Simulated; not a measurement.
# Bi4Pt6S4, a composed functional: a self-consistent calculation at fixed positions

Program: an electronic-structure code (development build), plane waves with its own PAW datasets. The cell is strained, with displaced atoms. It was generated, and needn't be a real material.

## Input

Lengths are in Å, energies in eV and positions fractional. Keys for the starting density, mixing and convergence are left out.

```yaml
crystal:
  lattice:
    - [-4.030969, 3.962682, 4.093328]
    - [3.954331, -4.078124, 4.132131]
    - [4.132759, 4.179914, -4.20877]
  atoms:
    - { symbol: Bi, position: [0.510938, 0.033181, 0.502223] }
    - { symbol: Bi, position: [0.013873, 0.018568, 0.011821] }
    - { symbol: Bi, position: [0.991914, 0.489777, 0.473308] }
    - { symbol: Bi, position: [0.509226, 0.502549, 0.990841] }
    - { symbol: Pt, position: [0.227302, 0.510896, 0.275342] }
    - { symbol: Pt, position: [0.757433, 0.97389, 0.233889] }
    - { symbol: Pt, position: [0.335523, 0.285643, 0.57151] }
    - { symbol: Pt, position: [0.21802, 0.735849, 0.962664] }
    - { symbol: Pt, position: [0.548048, 0.339228, 0.270226] }
    - { symbol: Pt, position: [0.988732, 0.219105, 0.755377] }
    - { symbol: S, position: [0.931937, 0.495265, 0.022269] }
    - { symbol: S, position: [0.004326, 0.932129, 0.50278] }
    - { symbol: S, position: [0.566049, 0.525042, 0.581079] }
    - { symbol: S, position: [0.461863, 0.942053, 0.905399] }
kpoints:
  mp_grid: { grid: [3, 3, 3], shift: [0.5, 0.5, 0.5] }
magnetization:
  spin_polarized: false
scf:
  occupations: { method: methfessel_paxton, width: 0.1149 }
  lower_state_search: "off"
hamiltonian:
  pseudopotentials: { kind: paw }
  xc: { exchange: r2scan, correlation: pbesol }
basis:
  ecutwfc: 500
```

## Result

- Free energy: -128639.0568 eV per cell, -9188.5041 eV per atom (its zero depends on the PAW datasets)
- Energy extrapolated to zero smearing: -128639.0565 eV per cell
- Valence electrons: 192
- k-points at the start of the run: 14
- Spin: not polarised

Electrons near each atom are the smooth valence density's integral over a sphere (radii in Å: Bi 1.40, Pt 1.40, S 1.32). The spheres may overlap, only waves up to 11 Å⁻¹ are summed, and the values aren't ionic charges.

| Atom | Electrons |
|---|---|
| Bi 1 | 12.91 |
| Bi 2 | 12.84 |
| Bi 3 | 12.97 |
| Bi 4 | 13.03 |
| Pt 5 | 17.34 |
| Pt 6 | 17.21 |
| Pt 7 | 17.92 |
| Pt 8 | 17.31 |
| Pt 9 | 17.43 |
| Pt 10 | 17.26 |
| S 11 | 5.69 |
| S 12 | 5.65 |
| S 13 | 6.65 |
| S 14 | 5.63 |

Long-wave Fourier components of the smooth valence density, as its integral over the cell times exp(-iG·r), in electrons:

| h k l | d, Å | Re | Im |
|---|---|---|---|
| 0 1 -1 | 5.866 | -1.49 | 19.7 |
| 1 0 -1 | 5.818 | -1.16 | -17.2 |
| 0 0 1 | 5.808 | -1.32 | -18.0 |
| 0 1 0 | 5.713 | -11.2 | -24.6 |
| 1 0 0 | 5.705 | -1.14 | -18.8 |
| 1 -1 0 | 5.666 | 5.03 | 17.9 |
| 1 1 -1 | 4.111 | 2.82 | -11.0 |
| 1 -1 1 | 4.069 | 5.18 | 8.49 |
| 1 -1 -1 | 4.042 | 0.93 | 3.93 |
| 1 1 -2 | 3.409 | -6.28 | -21.3 |
| 0 1 -2 | 3.395 | 12.3 | 26.4 |
| 1 0 -2 | 3.377 | -6.31 | -23.2 |
| 0 2 -1 | 3.338 | -16.3 | 28.3 |
| 1 -2 1 | 3.317 | -6.02 | -20.1 |

This state isn't known to be the ground state.
